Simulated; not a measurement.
# Mn3ZnN, r2SCAN with spin-orbit coupling: a self-consistent calculation at fixed positions

Program: an electronic-structure code (development build), plane waves with its own PAW datasets. The cell is strained, with displaced atoms. It was generated, and needn't be a real material.

## Input

Lengths are in Å, energies in eV and positions fractional. Keys for the starting density, mixing and convergence are left out.

```yaml
crystal:
  lattice:
    - [3.888977, 0.015167, 0.026454]
    - [0.015167, 4.085399, -0.10373]
    - [0.026454, -0.10373, 3.98156]
  atoms:
    - { symbol: Mn, position: [0.021163, 0.521232, 0.504864], spin: 4.5, spin_axis: [0.00664, -0.02604, 0.99964] }
    - { symbol: Mn, position: [0.526736, 0.006711, 0.524468], spin: -4.5, spin_axis: [0.00664, -0.02604, 0.99964] }
    - { symbol: Mn, position: [0.533094, 0.488304, 0.007153], spin: 4.5, spin_axis: [0.00664, -0.02604, 0.99964] }
    - { symbol: Zn, position: [0.014336, 0.015877, 0.995145] }
    - { symbol: "N", position: [0.482471, 0.511593, 0.496087] }
kpoints:
  mp_grid: { grid: [5, 5, 5], shift: [0.5, 0.0, 0.5] }
magnetization:
  noncollinear: true
  spin_orbit: true
scf:
  occupations: { method: fermi_dirac, width: 0.0358 }
hamiltonian:
  pseudopotentials: { kind: paw_fr }
  xc: r2scan
basis:
  ecutwfc: 500
```

## Result

- Free energy: -15418.2819 eV per cell, -3083.6564 eV per atom (its zero depends on the PAW datasets)
- Energy extrapolated to zero smearing: -15418.2768 eV per cell
- Valence electrons: 62
- k-points at the start of the run: 125
- Spin: spinor wavefunctions
- Total spin moment of the cell: about (0.0, -0.1, 3.3) μB

Electrons near each atom are the smooth valence density's integral over a sphere (radii in Å: Mn 1.40, Zn 1.40, N 1.02). The spheres may overlap, only waves up to 11 Å⁻¹ are summed, and the values aren't ionic charges. The spin moments are the program's own, under a smooth weight round each atom that overlaps its neighbours', so an atom can show some of a neighbour's spin and they needn't add up to the total.

| Atom | Electrons | Spin moment (x, y, z), μB |
|---|---|---|
| Mn 1 | 14.90 | 0.02, -0.09, 3.24 |
| Mn 2 | 14.52 | -0.02, 0.09, -3.42 |
| Mn 3 | 14.63 | 0.02, -0.09, 3.37 |
| Zn 4 | 11.40 | 0.00, 0.00, -0.05 |
| N 5 | 5.20 | 0.00, -0.01, 0.38 |

Long-wave Fourier components of the smooth valence density, as its integral over the cell times exp(-iG·r), in electrons:

| h k l | d, Å | Re | Im |
|---|---|---|---|
| 0 1 0 | 4.081 | -6.23 | -0.47 |
| 0 0 1 | 3.977 | -6.11 | 1.86 |
| 1 0 0 | 3.889 | -5.86 | 1.55 |
| 0 1 -1 | 2.925 | 1.45 | -4.84 |
| 1 1 0 | 2.827 | 1.73 | 1.99 |
| 1 -1 0 | 2.804 | 1.02 | -0.82 |
| 1 0 1 | 2.800 | 1.28 | 0.95 |
| 0 1 1 | 2.778 | 1.42 | -0.67 |
| 1 0 -1 | 2.762 | 1.47 | 1.80 |
| 1 -1 1 | 2.342 | 29.8 | -5.72 |
| 1 1 -1 | 2.333 | 30.0 | -4.89 |
| 1 1 1 | 2.277 | 28.7 | -8.29 |
| 1 -1 -1 | 2.244 | 29.3 | -2.03 |
| 0 2 0 | 2.041 | 31.1 | -3.14 |

A later search on this cell and these settings reached a state 7.0 meV per atom lower, so the state above isn't the ground state.
